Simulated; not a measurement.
# Gd4Zn4As6, a composed functional: a self-consistent calculation at fixed positions

Program: an electronic-structure code (development build), plane waves with its own PAW datasets. The cell is a known structure type with other elements put in, at an estimated volume. It was generated, and needn't be a real material.

## Input

Lengths are in Å, energies in eV and positions fractional. Keys for the starting density, mixing and convergence are left out.

```yaml
crystal:
  lattice:
    - [0.0, 4.22433165, 0.0]
    - [7.95822478, -2.11216583, 0.0]
    - [-0.94384804, 2.11216583, -9.47074334]
  atoms:
    - { symbol: Gd, position: [0.26674, 0.86919, 0.33571] }
    - { symbol: Gd, position: [0.73326, 0.13081, 0.66429] }
    - { symbol: Gd, position: [0.39395, 0.73768, 0.94978] }
    - { symbol: Gd, position: [0.60605, 0.26232, 0.05022] }
    - { symbol: Zn, position: [0.04012, 0.76594, 0.6857] }
    - { symbol: Zn, position: [0.95988, 0.23406, 0.3143] }
    - { symbol: Zn, position: [0.41019, 0.47324, 0.65286] }
    - { symbol: Zn, position: [0.58981, 0.52676, 0.34714] }
    - { symbol: As, position: [0.07743, 0.02999, 0.87513] }
    - { symbol: As, position: [0.92257, 0.97001, 0.12487] }
    - { symbol: As, position: [0.15341, 0.50649, 0.19967] }
    - { symbol: As, position: [0.84659, 0.49351, 0.80033] }
    - { symbol: As, position: [0.38709, 0.2341, 0.45992] }
    - { symbol: As, position: [0.61291, 0.7659, 0.54008] }
kpoints:
  mp_grid: { grid: [5, 3, 2], shift: [0.0, 0.0, 0.0] }
magnetization:
  spin_polarized: false
scf:
  occupations: { method: fermi_dirac, width: 0.0725 }
  lower_state_search: "off"
hamiltonian:
  pseudopotentials: { kind: paw }
  xc: { exchange: { slater: 0.61, rpw86: 0.39 }, correlation: pbe }
basis:
  ecutwfc: 420
```

## Result

- Free energy: -78569.1844 eV per cell, -5612.0846 eV per atom (its zero depends on the PAW datasets)
- Energy extrapolated to zero smearing: -78567.9747 eV per cell
- Valence electrons: 210
- k-points at the start of the run: 16
- Spin: not polarised

Electrons near each atom are the smooth valence density's integral over a sphere (radii in Å: Gd 1.40, Zn 1.40, As 1.40). The spheres may overlap, only waves up to 11 Å⁻¹ are summed, and the values aren't ionic charges.

| Atom | Electrons |
|---|---|
| Gd 1 | 15.82 |
| Gd 2 | 15.82 |
| Gd 3 | 15.79 |
| Gd 4 | 15.79 |
| Zn 5 | 11.34 |
| Zn 6 | 11.34 |
| Zn 7 | 11.31 |
| Zn 8 | 11.31 |
| As 9 | 14.12 |
| As 10 | 14.12 |
| As 11 | 14.17 |
| As 12 | 14.17 |
| As 13 | 14.20 |
| As 14 | 14.20 |

Long-wave Fourier components of the smooth valence density, as its integral over the cell times exp(-iG·r), in electrons:

| h k l | d, Å | Re | Im |
|---|---|---|---|
| 0 0 1 | 9.471 | -6.02 | 0.00 |
| 0 1 0 | 7.919 | 2.09 | 0.00 |
| 0 1 -1 | 6.395 | 15.2 | 0.00 |
| 0 1 1 | 5.799 | -2.87 | 0.00 |
| 0 0 2 | 4.735 | -9.98 | 0.00 |
| 0 1 -2 | 4.254 | 21.7 | 0.00 |
| 1 0 0 | 4.011 | -4.15 | 0.00 |
| 1 -1 1 | 4.011 | -4.15 | 0.00 |
| 1 0 1 | 3.969 | 1.69 | 0.00 |
| 1 -1 0 | 3.969 | 1.69 | 0.00 |
| 0 2 0 | 3.959 | -5.52 | 0.00 |
| 0 1 2 | 3.897 | 11.8 | 0.00 |
| 0 2 -1 | 3.789 | 1.63 | 0.00 |
| 0 2 1 | 3.531 | 34.4 | 0.00 |

This state isn't known to be the ground state.
